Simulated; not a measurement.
# Er2Os3S2, PBE +U: a self-consistent calculation at fixed positions

Program: an electronic-structure code (development build), plane waves with its own PAW datasets. The cell is a known structure type with other elements put in, at an estimated volume. It was generated, and needn't be a real material.

## Input

Lengths are in Å, energies in eV and positions fractional. Keys for the starting density, mixing and convergence are left out.

```yaml
crystal:
  lattice:
    - [0.0, -3.07511144, 4.41691929]
    - [2.60470279, -1.63456134, -4.41691929]
    - [2.95551757, 1.63456134, 4.41691929]
  atoms:
    - { symbol: Er, position: [0.0, 0.0, 0.0], spin: 3.0 }
    - { symbol: Os, position: [0.0, 0.5, 0.5], spin: 2.0 }
    - { symbol: Os, position: [0.5, 0.0, 0.5], spin: 2.0 }
    - { symbol: Os, position: [0.0, 0.0, 0.5], spin: 2.0 }
    - { symbol: S, position: [0.721, 0.279, 0.837], spin: 0.0 }
    - { symbol: S, position: [0.279, 0.721, 0.163], spin: 0.0 }
    - { symbol: Er, position: [0.5, 0.5, 0.5], spin: 3.0 }
kpoints:
  mp_grid: { grid: [4, 4, 4], shift: [0.0, 0.0, 0.5] }
magnetization:
  spin_polarized: true
scf:
  occupations: { method: fermi_dirac }
hamiltonian:
  pseudopotentials: { kind: paw }
  xc: pbe
  hubbard:
    projectors: all-electron-ortho-atomic
    sites: [{ species: Er, l: f, u_eff: 4.51 }]
basis:
  ecutwfc: 420
```

## Result

- Free energy: -60131.0295 eV per cell, -8590.1471 eV per atom (its zero depends on the PAW datasets)
- Energy extrapolated to zero smearing: -60130.9585 eV per cell
- Valence electrons: 104
- k-points at the start of the run: 32 (the crystal's symmetry wasn't imposed)
- Spin: collinear
- Total spin moment of the cell: about 5.7 μB

Electrons near each atom are the smooth valence density's integral over a sphere (radii in Å: Er 1.40, Os 1.40, S 1.32). The spheres may overlap, only waves up to 11 Å⁻¹ are summed, and the values aren't ionic charges. The spin moments are the program's own, from other spheres that don't overlap.

| Atom | Electrons | Spin moment, μB |
|---|---|---|
| Er 1 | 20.17 | 2.93 |
| Os 2 | 15.66 | -0.06 |
| Os 3 | 15.66 | -0.07 |
| Os 4 | 15.66 | -0.07 |
| S 5 | 6.10 | -0.01 |
| S 6 | 6.10 | -0.01 |
| Er 7 | 20.35 | 2.93 |

Long-wave Fourier components of the smooth valence density, as its integral over the cell times exp(-iG·r), in electrons:

| h k l | d, Å | Re | Im |
|---|---|---|---|
| 0 0 1 | 4.611 | -33.2 | 0.00 |
| 1 0 0 | 4.417 | 10.7 | 0.00 |
| 0 1 0 | 4.417 | 10.7 | 0.00 |
| 1 -1 1 | 4.417 | 10.7 | 0.00 |
| 0 1 -1 | 3.865 | 15.3 | 0.00 |
| 1 0 1 | 3.865 | 15.3 | 0.00 |
| 1 -1 0 | 3.865 | 15.3 | 0.00 |
| 1 0 -1 | 2.777 | 22.2 | 0.00 |
| 1 -1 2 | 2.777 | 22.2 | 0.00 |
| 0 1 1 | 2.777 | 22.2 | 0.00 |
| 1 1 0 | 2.691 | 22.6 | 0.00 |
| 2 -1 1 | 2.691 | 22.6 | 0.00 |
| 1 -2 1 | 2.691 | 22.6 | 0.00 |
| 0 1 -2 | 2.379 | 3.99 | 0.00 |

This state isn't known to be the ground state. An open f shell has many self-consistent states, and a run often ends in a higher one.
